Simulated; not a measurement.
# PbCs2Cl6, r2SCAN: a self-consistent calculation at fixed positions

Program: an electronic-structure code (development build), plane waves with its own PAW datasets. The cell is a known structure type with other elements put in, then strained and with its atoms displaced. It was generated, and needn't be a real material.

## Input

Lengths are in Å, energies in eV and positions fractional. Keys for the starting density, mixing and convergence are left out.

```yaml
crystal:
  lattice:
    - [-0.021832, 5.264203, 5.270106]
    - [5.241253, -0.031065, 5.279339]
    - [5.194833, 5.227016, 0.015354]
  atoms:
    - { symbol: Pb, position: [0.976886, 0.003448, 0.03711] }
    - { symbol: Cs, position: [0.290348, 0.21145, 0.254914] }
    - { symbol: Cs, position: [0.739604, 0.744132, 0.749589] }
    - { symbol: Cl, position: [0.76305, 0.247152, 0.223538] }
    - { symbol: Cl, position: [0.229585, 0.780356, 0.254592] }
    - { symbol: Cl, position: [0.241068, 0.739703, 0.764134] }
    - { symbol: Cl, position: [0.768843, 0.232556, 0.747033] }
    - { symbol: Cl, position: [0.234202, 0.244427, 0.739317] }
    - { symbol: Cl, position: [0.759967, 0.730409, 0.278914] }
kpoints:
  mp_grid: { grid: [3, 3, 3], shift: [0.0, 0.5, 0.5] }
magnetization:
  spin_polarized: false
scf:
  occupations: { method: fermi_dirac }
  lower_state_search: "off"
hamiltonian:
  pseudopotentials: { kind: paw }
  xc: r2scan
basis:
  ecutwfc: 500
```

## Result

- Free energy: -29807.5543 eV per cell, -3311.9505 eV per atom (its zero depends on the PAW datasets)
- Energy extrapolated to zero smearing: -29807.5540 eV per cell
- Valence electrons: 74
- k-points at the start of the run: 14
- Spin: not polarised

Electrons near each atom are the smooth valence density's integral over a sphere (radii in Å: Pb 1.40, Cs 1.40, Cl 1.28). The spheres may overlap, only waves up to 11 Å⁻¹ are summed, and the values aren't ionic charges.

| Atom | Electrons |
|---|---|
| Pb 1 | 11.99 |
| Cs 2 | 6.68 |
| Cs 3 | 6.68 |
| Cl 4 | 6.31 |
| Cl 5 | 6.21 |
| Cl 6 | 6.14 |
| Cl 7 | 6.17 |
| Cl 8 | 6.18 |
| Cl 9 | 6.18 |

Long-wave Fourier components of the smooth valence density, as the integral over the cell of the density times exp(-iG·r), in electrons:

| h k l | d, Å | Re | Im |
|---|---|---|---|
| 0 1 0 | 6.098 | 13.8 | -0.14 |
| 1 0 0 | 6.084 | 12.6 | 1.73 |
| 1 1 1 | 6.050 | 14.1 | -0.95 |
| 0 0 1 | 6.027 | 10.7 | -2.26 |
| 1 1 0 | 5.267 | 10.0 | -0.37 |
| 1 0 1 | 5.261 | 10.1 | 0.18 |
| 0 1 1 | 5.229 | 9.81 | -5.38 |
| 1 -1 0 | 3.733 | 8.01 | -0.88 |
| 2 1 1 | 3.724 | 8.34 | 0.09 |
| 0 1 -1 | 3.720 | 8.05 | 2.31 |
| 1 2 1 | 3.719 | 8.04 | -2.48 |
| 1 0 -1 | 3.702 | 7.62 | 2.48 |
| 1 1 2 | 3.685 | 7.50 | -3.50 |
| 1 -1 1 | 3.183 | 1.64 | 0.07 |

This state isn't known to be the ground state.
